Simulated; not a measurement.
# Se2HoK, a composed functional +U: a self-consistent calculation at fixed positions

Program: an electronic-structure code (development build), plane waves with its own PAW datasets. The cell is a known structure type with other elements put in, at an estimated volume. It was generated, and needn't be a real material.

## Input

Lengths are in Å, energies in eV and positions fractional. Keys for the starting density, mixing and convergence are left out.

```yaml
crystal:
  lattice:
    - [2.027652, 3.511995, 0.0]
    - [-2.027652, 3.511995, 0.0]
    - [-2.027652, 1.170662, 7.636204]
  atoms:
    - { symbol: Se, position: [0.23239, 0.53522, 0.69717] }
    - { symbol: Se, position: [0.76761, 0.46478, 0.30283] }
    - { symbol: Ho, position: [0.5, 0.0, 0.5] }
    - { symbol: K, position: [0.0, 0.0, 0.0] }
kpoints:
  mp_grid: { grid: [5, 5, 3], shift: [0.0, 0.0, 0.0] }
magnetization:
  spin_polarized: false
scf:
  occupations: { method: fermi_dirac }
hamiltonian:
  pseudopotentials: { kind: paw }
  xc:
    exchange: { pbe: { weight: 1.0, kappa: 0.517, mu: 0.1602 } }
    correlation: lyp
  hubbard:
    projectors: all-electron-ortho-atomic
    sites: [{ species: Ho, l: f, u_eff: 6.28 }]
basis:
  ecutwfc: 420
```

## Result

- Free energy: -23619.5280 eV per cell, -5904.8820 eV per atom (its zero depends on the PAW datasets)
- Energy extrapolated to zero smearing: -23619.5179 eV per cell
- Valence electrons: 62
- k-points at the start of the run: 38 (the crystal's symmetry wasn't imposed)
- Spin: not polarised

Electrons near each atom are the smooth valence density's integral over a sphere (radii in Å: Se 1.40, Ho 1.40, K 1.40). The spheres may overlap, only waves up to 11 Å⁻¹ are summed, and the values aren't ionic charges.

| Atom | Electrons |
|---|---|
| Se 1 | 15.18 |
| Se 2 | 15.18 |
| Ho 3 | 18.86 |
| K 4 | 7.85 |

Eigenvalues of the Hubbard occupation matrices (for one spin):

- Ho 3 4f: 0.04 0.07 1.00 1.00 1.00 1.00 1.00

Long-wave Fourier components of the smooth valence density, as its integral over the cell times exp(-iG·r), in electrons:

| h k l | d, Å | Re | Im |
|---|---|---|---|
| 0 0 1 | 7.636 | -21.0 | 0.00 |
| 0 0 2 | 3.818 | 1.69 | 0.00 |
| 0 1 1 | 3.471 | -6.36 | 0.00 |
| 1 0 0 | 3.471 | -6.37 | 0.00 |
| 1 1 0 | 3.471 | -6.36 | 0.00 |
| 0 1 0 | 3.358 | -2.94 | 0.00 |
| 1 0 -1 | 3.358 | -2.94 | 0.00 |
| 1 1 1 | 3.358 | -2.94 | 0.00 |
| 1 1 -1 | 2.994 | 38.3 | 0.00 |
| 0 1 2 | 2.994 | 38.3 | 0.00 |
| 1 0 1 | 2.994 | 38.3 | 0.00 |
| 0 1 -1 | 2.787 | 2.87 | 0.00 |
| 1 0 -2 | 2.787 | 2.88 | 0.00 |
| 1 1 2 | 2.787 | 2.87 | 0.00 |

This state isn't known to be the ground state.
